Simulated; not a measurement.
# SrFeSe2O8, r2SCAN: a self-consistent calculation at fixed positions

Program: an electronic-structure code (development build), plane waves with its own PAW datasets. The cell is disordered. It was generated, and needn't be a real material.

## Input

Lengths are in Å, energies in eV and positions fractional. Keys for the starting density, mixing and convergence are left out.

```yaml
crystal:
  lattice:
    - [6.366286, -0.462964, -0.003681]
    - [-0.308573, 5.975285, 0.248578]
    - [-0.319802, -0.778366, 4.940921]
  atoms:
    - { symbol: Sr, position: [0.491431, 0.689352, 0.884658] }
    - { symbol: Fe, position: [0.23607, 0.915508, 0.387026] }
    - { symbol: Se, position: [0.907716, 0.083669, 0.996128] }
    - { symbol: Se, position: [0.091117, 0.313871, 0.603766] }
    - { symbol: O, position: [0.71999, 0.191954, 0.380323] }
    - { symbol: O, position: [0.095204, 0.462236, 0.067139] }
    - { symbol: O, position: [0.797647, 0.505641, 0.560632] }
    - { symbol: O, position: [0.011753, 0.76118, 0.729673] }
    - { symbol: O, position: [0.333686, 0.506377, 0.347054] }
    - { symbol: O, position: [0.672922, 0.866665, 0.422908] }
    - { symbol: O, position: [0.795205, 0.449099, 0.162039] }
    - { symbol: O, position: [0.527301, 0.215969, 0.053693] }
kpoints:
  mp_grid: { grid: [3, 3, 4], shift: [0.0, 0.5, 0.0] }
magnetization:
  spin_polarized: false
scf:
  occupations: { method: fermi_dirac, width: 0.055 }
  lower_state_search: "off"
hamiltonian:
  pseudopotentials: { kind: paw }
  xc: r2scan
basis:
  ecutwfc: 500
```

## Result

- Free energy: -23511.9864 eV per cell, -1959.3322 eV per atom (its zero depends on the PAW datasets)
- Energy extrapolated to zero smearing: -23511.9259 eV per cell
- Valence electrons: 106
- k-points at the start of the run: 19
- Spin: not polarised

Electrons near each atom are the smooth valence density's integral over a sphere (radii in Å: Sr 1.40, Fe 1.40, Se 1.40, O 0.95). The spheres may overlap, only waves up to 11 Å⁻¹ are summed, and the values aren't ionic charges.

| Atom | Electrons |
|---|---|
| Sr 1 | 7.90 |
| Fe 2 | 14.71 |
| Se 3 | 14.51 |
| Se 4 | 14.57 |
| O 5 | 5.22 |
| O 6 | 5.27 |
| O 7 | 5.24 |
| O 8 | 5.30 |
| O 9 | 5.32 |
| O 10 | 5.29 |
| O 11 | 5.23 |
| O 12 | 5.26 |

Long-wave Fourier components of the smooth valence density, as its integral over the cell times exp(-iG·r), in electrons:

| h k l | d, Å | Re | Im |
|---|---|---|---|
| 1 0 0 | 6.319 | 18.8 | -1.06 |
| 0 1 0 | 5.901 | 1.79 | -9.15 |
| 0 0 1 | 4.970 | -7.12 | -7.52 |
| 1 -1 0 | 4.625 | -5.91 | 13.8 |
| 1 1 0 | 4.057 | 8.58 | -12.0 |
| 0 1 -1 | 4.044 | 3.78 | 0.57 |
| 1 0 -1 | 4.042 | -0.61 | 2.98 |
| 1 0 1 | 3.784 | -1.78 | 22.7 |
| 0 1 1 | 3.597 | -0.15 | -10.9 |
| 1 -1 1 | 3.461 | -3.90 | 18.0 |
| 1 1 -1 | 3.354 | 10.9 | 20.8 |
| 1 -1 -1 | 3.315 | 12.8 | -1.61 |
| 2 0 0 | 3.160 | -3.52 | -4.52 |
| 1 1 1 | 2.966 | 12.3 | 2.30 |

This state isn't known to be the ground state.
